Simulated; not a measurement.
# SrBaMnTeO6, a composed functional: a self-consistent calculation at fixed positions

Program: an electronic-structure code (development build), plane waves with its own PAW datasets. The cell is a crystal's, with a point defect. It was generated, and needn't be a real material.

## Input

Lengths are in Å, energies in eV and positions fractional. Keys for the starting density, mixing and convergence are left out.

```yaml
crystal:
  lattice:
    - [-0.003917, 4.121234, 4.116058]
    - [4.109853, 0.002003, 4.110138]
    - [4.091494, 4.096956, 0.020361]
  atoms:
    - { symbol: Sr, position: [0.249204, 0.242655, 0.22897] }
    - { symbol: Ba, position: [0.717165, 0.775072, 0.722439] }
    - { symbol: Mn, position: [0.02031, 0.01732, 0.959455] }
    - { symbol: Te, position: [0.475213, 0.522084, 0.528087] }
    - { symbol: O, position: [0.760645, 0.261571, 0.215593] }
    - { symbol: O, position: [0.219551, 0.753846, 0.278552] }
    - { symbol: O, position: [0.220334, 0.69947, 0.79516] }
    - { symbol: O, position: [0.775336, 0.214252, 0.753166] }
    - { symbol: O, position: [0.237451, 0.280279, 0.763103] }
    - { symbol: O, position: [0.746081, 0.722263, 0.279285] }
kpoints:
  mp_grid: { grid: [4, 4, 4], shift: [0.0, 0.5, 0.5] }
magnetization:
  spin_polarized: false
scf:
  occupations: { method: gaussian, width: 0.0426 }
  lower_state_search: "off"
hamiltonian:
  pseudopotentials: { kind: paw }
  xc: { exchange: { rpw86: 0.42, slater: 0.58 }, correlation: lyp }
total_charge: -1
basis:
  ecutwfc: 420
```

## Result

- Free energy: -23388.1765 eV per cell, -2338.8176 eV per atom (its zero depends on the PAW datasets)
- Energy extrapolated to zero smearing: -23388.1680 eV per cell
- Valence electrons: 88
- k-points at the start of the run: 32
- Spin: not polarised

Electrons near each atom are the smooth valence density's integral over a sphere (radii in Å: Sr 1.40, Ba 1.40, Mn 1.40, Te 1.40, O 0.95). The spheres may overlap, only waves up to 11 Å⁻¹ are summed, and the values aren't ionic charges.

| Atom | Electrons |
|---|---|
| Sr 1 | 8.04 |
| Ba 2 | 7.45 |
| Mn 3 | 15.03 |
| Te 4 | 14.96 |
| O 5 | 5.59 |
| O 6 | 5.66 |
| O 7 | 5.81 |
| O 8 | 5.68 |
| O 9 | 5.74 |
| O 10 | 5.70 |

Long-wave Fourier components of the smooth valence density, as its integral over the cell times exp(-iG·r), in electrons:

| h k l | d, Å | Re | Im |
|---|---|---|---|
| 1 0 0 | 4.753 | 2.73 | -4.05 |
| 1 1 1 | 4.747 | -1.62 | 2.75 |
| 0 1 0 | 4.744 | -1.06 | -0.65 |
| 0 0 1 | 4.715 | 1.28 | 4.53 |
| 1 0 1 | 4.108 | 22.6 | -1.32 |
| 1 1 0 | 4.103 | 21.3 | -0.66 |
| 0 1 1 | 4.103 | 21.3 | -5.32 |
| 2 1 1 | 2.912 | 17.3 | 2.86 |
| 1 -1 0 | 2.911 | 17.6 | 5.14 |
| 1 2 1 | 2.906 | 18.3 | -2.75 |
| 1 0 -1 | 2.896 | 17.0 | -2.79 |
| 1 1 2 | 2.895 | 16.6 | 0.21 |
| 0 1 -1 | 2.894 | 16.5 | -6.30 |
| 2 0 1 | 2.484 | 0.86 | 0.76 |

This state isn't known to be the ground state.
